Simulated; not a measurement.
# Br4, r2SCAN: a self-consistent calculation at fixed positions

Program: an electronic-structure code (development build), plane waves with its own PAW datasets. The cell is strained, with displaced atoms. It was generated, and needn't be a real material.

## Input

Lengths are in Å, energies in eV and positions fractional. Keys for the starting density, mixing and convergence are left out.

```yaml
crystal:
  lattice:
    - [3.231254, 2.19957, 0.010053]
    - [3.239456, -2.211626, 0.015283]
    - [-0.03354, 0.010177, -8.527613]
  atoms:
    - { symbol: Br, position: [0.143086, 0.820584, 0.879779] }
    - { symbol: Br, position: [0.373537, 0.61678, 0.399889] }
    - { symbol: Br, position: [0.854333, 0.149844, 0.138835] }
    - { symbol: Br, position: [0.66396, 0.397302, 0.599329] }
kpoints:
  mp_grid: { grid: [5, 5, 2], shift: [0.5, 0.5, 0.0] }
magnetization:
  spin_polarized: false
scf:
  occupations: { method: cold, width: 0.1819 }
  lower_state_search: "off"
hamiltonian:
  pseudopotentials: { kind: paw }
  xc: r2scan
basis:
  ecutwfc: 500
```

## Result

- Free energy: -11170.3316 eV per cell, -2792.5829 eV per atom (its zero depends on the PAW datasets)
- Energy extrapolated to zero smearing: -11170.3316 eV per cell
- Valence electrons: 28
- k-points at the start of the run: 26
- Spin: not polarised

Electrons near each atom are the smooth valence density's integral over a sphere (radii in Å: Br 1.40). The spheres may overlap, only waves up to 11 Å⁻¹ are summed, and the values aren't ionic charges.

| Atom | Electrons |
|---|---|
| Br 1 | 5.88 |
| Br 2 | 6.31 |
| Br 3 | 5.88 |
| Br 4 | 6.31 |

Long-wave Fourier components of the smooth valence density, as its integral over the cell times exp(-iG·r), in electrons:

| h k l | d, Å | Re | Im |
|---|---|---|---|
| 0 0 1 | 8.527 | -1.43 | -0.52 |
| 0 0 2 | 4.264 | 2.28 | 0.08 |
| 0 1 0 | 3.651 | -1.89 | 0.61 |
| 1 0 0 | 3.639 | 0.04 | 0.58 |
| 0 1 -1 | 3.364 | 8.10 | 0.89 |
| 1 0 -1 | 3.350 | 5.26 | -0.83 |
| 0 1 1 | 3.349 | 4.68 | -0.33 |
| 1 0 1 | 3.344 | 6.71 | -0.37 |
| 1 1 0 | 3.235 | 12.0 | -0.35 |
| 1 1 -1 | 3.033 | -0.79 | 1.50 |
| 1 1 1 | 3.017 | -0.40 | 0.73 |
| 0 0 3 | 2.842 | -2.39 | 0.74 |
| 0 1 -2 | 2.782 | 5.53 | 0.70 |
| 1 0 -2 | 2.771 | -8.46 | 0.02 |

This state isn't known to be the ground state.
